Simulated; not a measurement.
# S4Ti2Na2, PBEsol with spin-orbit coupling: a self-consistent calculation at fixed positions

Program: an electronic-structure code (development build), plane waves with its own PAW datasets. The cell is a known structure type with other elements put in, at an estimated volume. It was generated, and needn't be a real material.

## Input

Lengths are in Å, energies in eV and positions fractional. Keys for the starting density, mixing and convergence are left out.

```yaml
crystal:
  lattice:
    - [1.680694, 2.911046, 0.0]
    - [-1.680694, 2.911046, 0.0]
    - [0.0, 0.0, 14.500107]
  atoms:
    - { symbol: S, position: [0.3333, 0.3334, 0.142] }
    - { symbol: S, position: [0.6666, 0.6667, 0.642] }
    - { symbol: S, position: [0.3333, 0.3334, 0.358] }
    - { symbol: S, position: [0.6667, 0.6667, 0.858] }
    - { symbol: Ti, position: [0.0, 0.0, 0.25], spin: 1, spin_axis: [0.0, 0.0, 1.0] }
    - { symbol: Ti, position: [0.0, 0.0, 0.75], spin: -1, spin_axis: [0.0, 0.0, 1.0] }
    - { symbol: Na, position: [0.0, 0.0, 0.0] }
    - { symbol: Na, position: [0.0, 0.0, 0.5] }
kpoints:
  mp_grid: { grid: [6, 6, 2], shift: [0.0, 0.0, 0.0] }
magnetization:
  noncollinear: true
  spin_orbit: true
scf:
  occupations: { method: methfessel_paxton, width: 0.0108 }
hamiltonian:
  pseudopotentials: { kind: paw_fr }
  xc: pbesol
basis:
  ecutwfc: 420
```

## Result

- Free energy: -11450.2942 eV per cell, -1431.2868 eV per atom (its zero depends on the PAW datasets)
- Energy extrapolated to zero smearing: -11450.2942 eV per cell
- Valence electrons: 66
- k-points at the start of the run: 42
- Spin: spinor wavefunctions
- Total spin moment of the cell: about (0.0, 0.0, 0.0) μB

Electrons near each atom are the smooth valence density's integral over a sphere (radii in Å: S 1.32, Ti 1.40, Na 1.40). The spheres may overlap, only waves up to 11 Å⁻¹ are summed, and the values aren't ionic charges. The spin moments are the program's own, under a smooth weight round each atom that overlaps its neighbours', so an atom can show some of a neighbour's spin and they needn't add up to the total.

| Atom | Electrons | Spin moment (x, y, z), μB |
|---|---|---|
| S 1 | 5.41 | 0.00, 0.00, 0.01 |
| S 2 | 5.41 | 0.00, 0.00, -0.01 |
| S 3 | 5.41 | 0.00, 0.00, 0.01 |
| S 4 | 5.41 | 0.00, 0.00, -0.01 |
| Ti 5 | 11.00 | 0.02, 0.03, 0.58 |
| Ti 6 | 11.00 | -0.02, -0.03, -0.58 |
| Na 7 | 8.35 | 0.00, 0.00, 0.00 |
| Na 8 | 8.35 | 0.00, 0.00, 0.00 |

Long-wave Fourier components of the smooth valence density, as the integral over the cell of the density times exp(-iG·r), in electrons:

| h k l | d, Å | Re | Im |
|---|---|---|---|
| 0 0 2 | 7.250 | -9.41 | 0.00 |
| 0 0 4 | 3.625 | 18.0 | 0.00 |
| 0 1 0 | 2.911 | 22.4 | 0.00 |
| 1 1 0 | 2.911 | 22.4 | 0.00 |
| 1 0 0 | 2.911 | 22.4 | 0.00 |
| 0 1 1 | 2.854 | -6.53 | 0.00 |
| 0 1 -1 | 2.854 | 6.53 | 0.00 |
| 1 0 1 | 2.854 | -6.53 | 0.00 |
| 1 0 -1 | 2.854 | 6.54 | 0.00 |
| 1 1 1 | 2.854 | 6.53 | 0.00 |
| 1 1 -1 | 2.854 | -6.54 | 0.00 |
| 0 1 2 | 2.701 | 0.34 | 0.00 |
| 0 1 -2 | 2.701 | 0.34 | 0.00 |
| 1 0 2 | 2.701 | 0.34 | 0.00 |

This state isn't known to be the ground state.
